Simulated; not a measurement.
# O8Cr2Cu2, r2SCAN: a self-consistent calculation at fixed positions

Program: an electronic-structure code (development build), plane waves with its own PAW datasets. The cell is a known structure type with other elements put in, at an estimated volume. It was generated, and needn't be a real material.

## Input

Lengths are in Å, energies in eV and positions fractional. Keys for the starting density, mixing and convergence are left out.

```yaml
crystal:
  lattice:
    - [4.61911918, 0.0, 0.0]
    - [-0.21163732, 4.74644016, 0.0]
    - [-0.896109, 0.06324148, 5.64725919]
  atoms:
    - { symbol: O, position: [0.7872, 0.5738, 0.3783] }
    - { symbol: O, position: [0.2128, 0.4262, 0.6217] }
    - { symbol: Cr, position: [0.03598, 0.25649, 0.32487] }
    - { symbol: Cr, position: [0.96402, 0.74351, 0.67513] }
    - { symbol: O, position: [0.2202, 0.953, 0.4055] }
    - { symbol: O, position: [0.7798, 0.047, 0.5945] }
    - { symbol: Cu, position: [0.48962, 0.24404, 0.84441] }
    - { symbol: Cu, position: [0.51038, 0.75596, 0.15559] }
    - { symbol: O, position: [0.2496, 0.4282, 0.1465] }
    - { symbol: O, position: [0.7504, 0.5718, 0.8535] }
    - { symbol: O, position: [0.7348, 0.1009, 0.1212] }
    - { symbol: O, position: [0.2652, 0.8991, 0.8788] }
kpoints:
  mp_grid: { grid: [4, 4, 3], shift: [0.0, 0.0, 0.0] }
magnetization:
  spin_polarized: false
scf:
  occupations: { method: gaussian, width: 0.1039 }
  lower_state_search: "off"
hamiltonian:
  pseudopotentials: { kind: paw }
  xc: r2scan
basis:
  ecutwfc: 500
```

## Result

- Free energy: -24570.9367 eV per cell, -2047.5781 eV per atom (its zero depends on the PAW datasets)
- Energy extrapolated to zero smearing: -24570.9261 eV per cell
- Valence electrons: 114
- k-points at the start of the run: 26
- Spin: not polarised

Electrons near each atom are the smooth valence density's integral over a sphere (radii in Å: O 0.95, Cr 1.40, Cu 1.40). The spheres may overlap, only waves up to 11 Å⁻¹ are summed, and the values aren't ionic charges.

| Atom | Electrons |
|---|---|
| O 1 | 5.67 |
| O 2 | 5.67 |
| Cr 3 | 15.24 |
| Cr 4 | 15.24 |
| O 5 | 5.61 |
| O 6 | 5.61 |
| Cu 7 | 19.12 |
| Cu 8 | 19.12 |
| O 9 | 5.67 |
| O 10 | 5.67 |
| O 11 | 5.69 |
| O 12 | 5.69 |

Long-wave Fourier components of the smooth valence density, as its integral over the cell times exp(-iG·r), in electrons:

| h k l | d, Å | Re | Im |
|---|---|---|---|
| 0 0 1 | 5.647 | 5.91 | 0.00 |
| 1 0 0 | 4.558 | -7.64 | 0.00 |
| 1 0 -1 | 3.853 | -28.3 | 0.00 |
| 0 1 1 | 3.654 | 4.80 | 0.00 |
| 0 1 -1 | 3.614 | -4.73 | 0.00 |
| 1 -1 0 | 3.359 | 3.44 | 0.00 |
| 1 0 1 | 3.304 | -30.8 | 0.00 |
| 1 1 0 | 3.220 | -9.07 | 0.00 |
| 1 -1 -1 | 3.057 | -43.9 | 0.00 |
| 1 1 -1 | 2.930 | 38.6 | 0.00 |
| 0 0 2 | 2.824 | -19.2 | 0.00 |
| 1 -1 1 | 2.743 | 34.3 | 0.00 |
| 1 1 1 | 2.681 | -32.7 | 0.00 |
| 1 0 -2 | 2.588 | -3.25 | 0.00 |

This state isn't known to be the ground state.
